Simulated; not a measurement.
# Y3Os9, PBE: a self-consistent calculation at fixed positions

Program: an electronic-structure code (development build), plane waves with its own PAW datasets. The cell is a known structure type with other elements put in, then strained and with its atoms displaced. It was generated, and needn't be a real material.

## Input

Lengths are in Å, energies in eV and positions fractional. Keys for the starting density, mixing and convergence are left out.

```yaml
crystal:
  lattice:
    - [5.243391, 0.125386, 0.079648]
    - [-2.513108, 4.380218, 0.028106]
    - [-2.456455, 1.545364, 8.301106]
  atoms:
    - { symbol: "Y", position: [0.032247, 0.022062, 0.995794] }
    - { symbol: Os, position: [0.494605, 0.472455, 0.505835] }
    - { symbol: "Y", position: [0.122842, 0.837981, 0.424766] }
    - { symbol: "Y", position: [0.839699, 0.143195, 0.573188] }
    - { symbol: Os, position: [0.315684, 0.673449, 0.009591] }
    - { symbol: Os, position: [0.656232, 0.314871, 0.995524] }
    - { symbol: Os, position: [0.613504, 0.400286, 0.260372] }
    - { symbol: Os, position: [0.581206, 0.914761, 0.247602] }
    - { symbol: Os, position: [0.048189, 0.390606, 0.244532] }
    - { symbol: Os, position: [0.43933, 0.605048, 0.753619] }
    - { symbol: Os, position: [0.978012, 0.59976, 0.756078] }
    - { symbol: Os, position: [0.417531, 0.044871, 0.765501] }
kpoints:
  mp_grid: { grid: [4, 4, 2], shift: [0.5, 0.0, 0.0] }
magnetization:
  spin_polarized: false
scf:
  occupations: { method: fermi_dirac }
  lower_state_search: "off"
hamiltonian:
  pseudopotentials: { kind: paw }
  xc: pbe
basis:
  ecutwfc: 420
```

## Result

- Free energy: -114003.7221 eV per cell, -9500.3102 eV per atom (its zero depends on the PAW datasets)
- Energy extrapolated to zero smearing: -114003.5465 eV per cell
- Valence electrons: 177
- k-points at the start of the run: 16
- Spin: not polarised

Electrons near each atom are the smooth valence density's integral over a sphere (radii in Å: Y 1.40, Os 1.40). The spheres may overlap, only waves up to 11 Å⁻¹ are summed, and the values aren't ionic charges.

| Atom | Electrons |
|---|---|
| Y 1 | 9.11 |
| Os 2 | 15.13 |
| Y 3 | 9.22 |
| Y 4 | 9.26 |
| Os 5 | 15.50 |
| Os 6 | 15.37 |
| Os 7 | 15.46 |
| Os 8 | 15.46 |
| Os 9 | 15.44 |
| Os 10 | 15.48 |
| Os 11 | 15.46 |
| Os 12 | 15.70 |

Long-wave Fourier components of the smooth valence density, as its integral over the cell times exp(-iG·r), in electrons:

| h k l | d, Å | Re | Im |
|---|---|---|---|
| 0 0 1 | 8.313 | 9.07 | 0.17 |
| 1 0 0 | 4.565 | -25.2 | -0.45 |
| 0 1 0 | 4.347 | -22.6 | -0.45 |
| 1 -1 -1 | 4.344 | -26.1 | 1.48 |
| 1 0 -1 | 4.265 | -13.2 | -1.93 |
| 0 1 1 | 4.220 | -10.7 | 1.75 |
| 1 -1 0 | 4.179 | -19.3 | -0.91 |
| 0 0 2 | 4.156 | -19.1 | 2.97 |
| 1 0 1 | 3.781 | 11.5 | -6.09 |
| 1 -1 -2 | 3.588 | 5.56 | -4.47 |
| 0 1 -1 | 3.566 | 13.7 | -0.42 |
| 0 1 2 | 3.365 | -0.84 | -4.01 |
| 1 -1 1 | 3.325 | -5.76 | 0.41 |
| 1 0 -2 | 3.317 | -0.76 | -2.32 |

This state isn't known to be the ground state.
